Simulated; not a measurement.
# Cd2CaSb2, PBE: a self-consistent calculation at fixed positions

Program: an electronic-structure code (development build), plane waves with its own PAW datasets. The cell is a known structure type with other elements put in, at an estimated volume. It was generated, and needn't be a real material.

## Input

Lengths are in Å, energies in eV and positions fractional. Keys for the starting density, mixing and convergence are left out.

```yaml
crystal:
  lattice:
    - [2.263411, 3.920342, 0.0]
    - [-2.263411, 3.920342, 0.0]
    - [0.0, 0.0, 7.441685]
  atoms:
    - { symbol: Cd, position: [0.3333, 0.3334, 0.6369] }
    - { symbol: Cd, position: [0.6667, 0.6666, 0.3631] }
    - { symbol: Ca, position: [0.0, 0.0, 0.0] }
    - { symbol: Sb, position: [0.3333, 0.3334, 0.2405] }
    - { symbol: Sb, position: [0.6667, 0.6666, 0.7595] }
kpoints:
  mp_grid: { grid: [5, 5, 3], shift: [0.0, 0.0, 0.5] }
magnetization:
  spin_polarized: false
scf:
  occupations: { method: cold, width: 0.0328 }
  lower_state_search: "off"
hamiltonian:
  pseudopotentials: { kind: paw }
  xc: pbe
basis:
  ecutwfc: 420
```

## Result

- Free energy: -31296.7311 eV per cell, -6259.3462 eV per atom (its zero depends on the PAW datasets)
- Energy extrapolated to zero smearing: -31296.7311 eV per cell
- Valence electrons: 80
- k-points at the start of the run: 24
- Spin: not polarised

Electrons near each atom are the smooth valence density's integral over a sphere (radii in Å: Cd 1.40, Ca 1.40, Sb 1.40). The spheres may overlap, only waves up to 11 Å⁻¹ are summed, and the values aren't ionic charges.

| Atom | Electrons |
|---|---|
| Cd 1 | 18.81 |
| Cd 2 | 18.81 |
| Ca 3 | 8.45 |
| Sb 4 | 13.31 |
| Sb 5 | 13.31 |

Long-wave Fourier components of the smooth valence density, as its integral over the cell times exp(-iG·r), in electrons:

| h k l | d, Å | Re | Im |
|---|---|---|---|
| 0 0 1 | 7.442 | -13.8 | 0.00 |
| 0 1 0 | 3.920 | -19.7 | 0.00 |
| 1 0 0 | 3.920 | -19.6 | 0.00 |
| 1 1 0 | 3.920 | -19.6 | 0.00 |
| 0 0 2 | 3.721 | -18.7 | 0.00 |
| 0 1 1 | 3.469 | 17.2 | 0.00 |
| 0 1 -1 | 3.469 | 13.2 | 0.00 |
| 1 0 1 | 3.469 | 17.2 | 0.00 |
| 1 0 -1 | 3.469 | 13.1 | 0.00 |
| 1 1 1 | 3.469 | 13.1 | 0.00 |
| 1 1 -1 | 3.469 | 17.2 | 0.00 |
| 0 1 2 | 2.699 | -7.99 | 0.00 |
| 0 1 -2 | 2.699 | 38.0 | 0.00 |
| 1 0 2 | 2.699 | -8.01 | 0.00 |

This state isn't known to be the ground state.
